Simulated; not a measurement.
# F6Rb2Co, a composed functional: a self-consistent calculation at fixed positions

Program: an electronic-structure code (development build), plane waves with its own PAW datasets. The cell is a slab in vacuum. It was generated, and needn't be a real material.

## Input

Lengths are in Å, energies in eV and positions fractional. Keys for the starting density, mixing and convergence are left out.

```yaml
crystal:
  lattice:
    - [5.950836, 0.0, 0.0]
    - [3.131718, -5.004095, 0.0]
    - [0.0, 0.0, 19.3205329]
  atoms:
    - { symbol: F, position: [0.022317, 0.444911, 0.55195193] }
    - { symbol: F, position: [0.300997, 0.307799, 0.45535847] }
    - { symbol: F, position: [0.284601, 0.924054, 0.45081528] }
    - { symbol: F, position: [0.019942, 0.040917, 0.5475031] }
    - { symbol: F, position: [0.417433, 0.051346, 0.55680322] }
    - { symbol: F, position: [0.899226, 0.304836, 0.45149115] }
    - { symbol: Rb, position: [0.488272, 0.510193, 0.56005354] }
    - { symbol: Rb, position: [0.845401, 0.831433, 0.43994646] }
    - { symbol: Co, position: [0.154229, 0.171342, 0.500346] }
kpoints:
  mp_grid: { grid: [4, 4, 1], shift: [0.5, 0.0, 0.0] }
magnetization:
  spin_polarized: false
scf:
  occupations: { method: fermi_dirac }
  lower_state_search: "off"
hamiltonian:
  pseudopotentials: { kind: paw }
  xc:
    exchange: { pbe: { weight: 1.0, kappa: 0.712, mu: 0.1616 } }
    correlation: { pbe: { weight: 1.0, beta: 0.0826 } }
efield:
  axis: 3
  dipole_correction: true
basis:
  ecutwfc: 420
```

## Result

- Free energy: -16367.5464 eV per cell, -1818.6163 eV per atom (its zero depends on the PAW datasets)
- Energy extrapolated to zero smearing: -16367.4138 eV per cell
- Valence electrons: 77
- k-points at the start of the run: 8
- Spin: not polarised

Electrons near each atom are the smooth valence density's integral over a sphere (radii in Å: F 0.96, Rb 1.40, Co 1.39). The spheres may overlap, only waves up to 11 Å⁻¹ are summed, and the values aren't ionic charges.

| Atom | Electrons |
|---|---|
| F 1 | 6.77 |
| F 2 | 6.77 |
| F 3 | 6.89 |
| F 4 | 6.81 |
| F 5 | 6.75 |
| F 6 | 6.86 |
| Rb 7 | 7.46 |
| Rb 8 | 7.45 |
| Co 9 | 22.10 |

Long-wave Fourier components of the smooth valence density, as its integral over the cell times exp(-iG·r), in electrons:

| h k l | d, Å | Re | Im |
|---|---|---|---|
| 0 0 1 | 19.320 | -73.0 | 0.65 |
| 0 0 2 | 9.660 | 61.7 | -1.08 |
| 0 0 3 | 6.440 | -45.5 | 1.16 |
| 1 1 0 | 5.185 | -11.5 | -20.7 |
| 1 0 0 | 5.044 | 14.6 | -20.9 |
| 1 1 1 | 5.008 | 12.2 | 21.5 |
| 1 1 -1 | 5.008 | 10.1 | 19.1 |
| 0 1 0 | 5.004 | 11.3 | -22.1 |
| 1 0 1 | 4.881 | -13.0 | 18.3 |
| 1 0 -1 | 4.881 | -15.6 | 22.7 |
| 0 1 1 | 4.844 | -9.83 | 19.8 |
| 0 1 -1 | 4.844 | -12.2 | 23.5 |
| 0 0 4 | 4.830 | 27.4 | -0.81 |
| 1 1 2 | 4.568 | -12.0 | -21.3 |

This state isn't known to be the ground state.
